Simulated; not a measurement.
# YCuGa3, LDA: a self-consistent calculation at fixed positions

Program: an electronic-structure code (development build), plane waves with its own PAW datasets. The cell is a known structure type with other elements put in, then strained and with its atoms displaced. It was generated, and needn't be a real material.

## Input

Lengths are in Å, energies in eV and positions fractional. Keys for the starting density, mixing and convergence are left out.

```yaml
crystal:
  lattice:
    - [-0.04602, 4.21748, -0.030534]
    - [4.169713, -0.04602, -0.033956]
    - [2.103554, 2.123235, -5.192492]
  atoms:
    - { symbol: "Y", position: [0.145033, 0.107937, 0.743295] }
    - { symbol: Cu, position: [0.509771, 0.502946, 0.896798] }
    - { symbol: Ga, position: [0.849398, 0.481349, 0.192859] }
    - { symbol: Ga, position: [0.346551, 0.861748, 0.284798] }
    - { symbol: Ga, position: [0.756307, 0.765021, 0.479116] }
kpoints:
  mp_grid: { grid: [5, 5, 4], shift: [0.5, 0.0, 0.5] }
magnetization:
  spin_polarized: false
scf:
  occupations: { method: fermi_dirac }
  lower_state_search: "off"
hamiltonian:
  pseudopotentials: { kind: paw }
  xc: lda
basis:
  ecutwfc: 420
```

## Result

- Free energy: -21423.3665 eV per cell, -4284.6733 eV per atom (its zero depends on the PAW datasets)
- Energy extrapolated to zero smearing: -21423.3418 eV per cell
- Valence electrons: 69
- k-points at the start of the run: 50
- Spin: not polarised

Electrons near each atom are the smooth valence density's integral over a sphere (radii in Å: Y 1.40, Cu 1.40, Ga 1.40). The spheres may overlap, only waves up to 11 Å⁻¹ are summed, and the values aren't ionic charges.

| Atom | Electrons |
|---|---|
| Y 1 | 8.86 |
| Cu 2 | 18.76 |
| Ga 3 | 12.20 |
| Ga 4 | 12.26 |
| Ga 5 | 12.65 |

Long-wave Fourier components of the smooth valence density, as its integral over the cell times exp(-iG·r), in electrons:

| h k l | d, Å | Re | Im |
|---|---|---|---|
| 0 0 1 | 5.159 | 3.74 | -4.42 |
| 1 0 1 | 3.923 | -4.33 | -10.0 |
| 0 1 1 | 3.887 | -7.12 | -13.4 |
| 1 0 0 | 3.883 | -11.4 | 5.85 |
| 0 1 0 | 3.843 | -13.4 | 13.0 |
| 1 -1 0 | 2.998 | 13.5 | -8.95 |
| 1 1 1 | 2.932 | 8.26 | 8.83 |
| 1 0 2 | 2.685 | -1.27 | -5.54 |
| 0 1 2 | 2.675 | -11.1 | 0.52 |
| 1 0 -1 | 2.646 | -12.2 | 1.88 |
| 0 1 -1 | 2.632 | -25.0 | -7.33 |
| 1 -1 -1 | 2.594 | 7.24 | -27.5 |
| 1 -1 1 | 2.591 | -3.03 | 21.8 |
| 0 0 2 | 2.580 | -6.40 | 12.9 |

This state isn't known to be the ground state.
